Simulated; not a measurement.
# Sr4O4, PBE: a self-consistent calculation at fixed positions

Program: an electronic-structure code (development build), plane waves with its own PAW datasets. The cell is strained, with displaced atoms. It was generated, and needn't be a real material.

## Input

Lengths are in Å, energies in eV and positions fractional. Keys for the starting density, mixing and convergence are left out.

```yaml
crystal:
  lattice:
    - [-2.593458, 2.582731, 5.11164]
    - [2.543702, -2.392574, 4.991683]
    - [2.570955, 2.490027, 0.0351]
  atoms:
    - { symbol: Sr, position: [0.278571, 0.251231, 0.005319] }
    - { symbol: Sr, position: [0.258477, 0.746593, 0.492304] }
    - { symbol: Sr, position: [0.795221, 0.239378, 0.478357] }
    - { symbol: Sr, position: [0.739816, 0.739384, 0.035687] }
    - { symbol: O, position: [0.0143, 0.998592, 0.050775] }
    - { symbol: O, position: [0.026459, 0.521452, 0.494203] }
    - { symbol: O, position: [0.482011, 0.011273, 0.524074] }
    - { symbol: O, position: [0.479473, 0.50236, 0.061583] }
kpoints:
  mp_grid: { grid: [3, 3, 5], shift: [0.0, 0.0, 0.0] }
magnetization:
  spin_polarized: false
scf:
  occupations: { method: fermi_dirac }
  lower_state_search: "off"
hamiltonian:
  pseudopotentials: { kind: paw }
  xc: pbe
basis:
  ecutwfc: 420
```

## Result

- Free energy: -16457.2567 eV per cell, -2057.1571 eV per atom (its zero depends on the PAW datasets)
- Energy extrapolated to zero smearing: -16457.2567 eV per cell
- Valence electrons: 64
- k-points at the start of the run: 23
- Spin: not polarised

Electrons near each atom are the smooth valence density's integral over a sphere (radii in Å: Sr 1.40, O 0.95). The spheres may overlap, only waves up to 11 Å⁻¹ are summed, and the values aren't ionic charges.

| Atom | Electrons |
|---|---|
| Sr 1 | 8.30 |
| Sr 2 | 8.35 |
| Sr 3 | 8.21 |
| Sr 4 | 8.17 |
| O 5 | 5.67 |
| O 6 | 5.66 |
| O 7 | 5.66 |
| O 8 | 5.68 |

Long-wave Fourier components of the smooth valence density, as its integral over the cell times exp(-iG·r), in electrons:

| h k l | d, Å | Re | Im |
|---|---|---|---|
| 1 0 0 | 5.928 | -0.15 | -3.19 |
| 0 1 0 | 5.741 | -0.18 | 0.52 |
| 1 1 0 | 5.049 | 0.23 | 0.27 |
| 0 0 1 | 3.577 | -0.68 | -5.43 |
| 1 -1 0 | 3.572 | 0.28 | 0.83 |
| 0 1 1 | 3.088 | 0.16 | 0.79 |
| 2 1 0 | 3.086 | 5.08 | 0.13 |
| 1 0 -1 | 3.083 | -3.15 | 1.18 |
| 1 0 1 | 3.042 | -1.10 | -0.15 |
| 1 2 0 | 3.006 | 0.76 | -2.53 |
| 0 1 -1 | 2.986 | -0.99 | -1.62 |
| 2 0 0 | 2.964 | 0.32 | 3.90 |
| 1 1 1 | 2.947 | -0.72 | -2.95 |
| 1 1 -1 | 2.891 | -0.39 | 3.64 |

This state isn't known to be the ground state.
